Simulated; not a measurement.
# Fe2Li2As2, PBE: a self-consistent calculation at fixed positions

Program: an electronic-structure code (development build), plane waves with its own PAW datasets. The cell is a slab in vacuum. It was generated, and needn't be a real material.

## Input

Lengths are in Å, energies in eV and positions fractional. Keys for the starting density, mixing and convergence are left out.

```yaml
crystal:
  lattice:
    - [6.410059, 0.0, 0.0]
    - [-0.003718, -3.815398, 0.0]
    - [0.0, 0.0, 11.841125]
  atoms:
    - { symbol: Fe, position: [0.997062, 0.035387, 0.08161] }
    - { symbol: Fe, position: [0.999958, 0.494694, 0.220226] }
    - { symbol: Li, position: [0.747738, 0.012246, 0.241868] }
    - { symbol: Li, position: [0.212435, 0.482403, 0.07329] }
    - { symbol: As, position: [0.216534, 0.007704, 0.249628] }
    - { symbol: As, position: [0.759243, 0.488409, 0.091961] }
kpoints:
  mp_grid: { grid: [3, 5, 1], shift: [0.0, 0.0, 0.0] }
magnetization:
  spin_polarized: false
scf:
  occupations: { method: fermi_dirac }
  lower_state_search: "off"
hamiltonian:
  pseudopotentials: { kind: paw }
  xc: pbe
basis:
  ecutwfc: 420
```

## Result

- Free energy: -19079.8960 eV per cell, -3179.9827 eV per atom (its zero depends on the PAW datasets)
- Energy extrapolated to zero smearing: -19079.7476 eV per cell
- Valence electrons: 68
- k-points at the start of the run: 8
- Spin: not polarised

Electrons near each atom are the smooth valence density's integral over a sphere (radii in Å: Fe 1.40, Li 1.40, As 1.40). The spheres may overlap, only waves up to 11 Å⁻¹ are summed, and the values aren't ionic charges.

| Atom | Electrons |
|---|---|
| Fe 1 | 15.82 |
| Fe 2 | 16.11 |
| Li 3 | 2.81 |
| Li 4 | 3.04 |
| As 5 | 14.09 |
| As 6 | 14.29 |

Long-wave Fourier components of the smooth valence density, as the integral over the cell of the density times exp(-iG·r), in electrons:

| h k l | d, Å | Re | Im |
|---|---|---|---|
| 0 0 1 | 11.841 | 31.4 | -49.6 |
| 1 0 0 | 6.410 | 33.7 | 0.61 |
| 0 0 2 | 5.921 | -15.0 | -32.4 |
| 1 0 1 | 5.637 | 12.1 | -15.3 |
| 1 0 -1 | 5.637 | 20.7 | 34.0 |
| 1 0 2 | 4.349 | 2.29 | -4.11 |
| 1 0 -2 | 4.349 | -17.3 | 31.1 |
| 0 0 3 | 3.947 | -8.81 | -1.91 |
| 0 1 0 | 3.815 | -0.35 | -5.14 |
| 0 1 1 | 3.631 | -5.75 | -3.28 |
| 0 1 -1 | 3.631 | 0.39 | -3.60 |
| 1 0 3 | 3.361 | 11.2 | -3.12 |
| 1 0 -3 | 3.361 | -23.8 | -1.52 |
| 1 -1 0 | 3.280 | 0.55 | -13.7 |

This state isn't known to be the ground state. Spin polarisation was switched off, and a magnetic state may lie much lower.
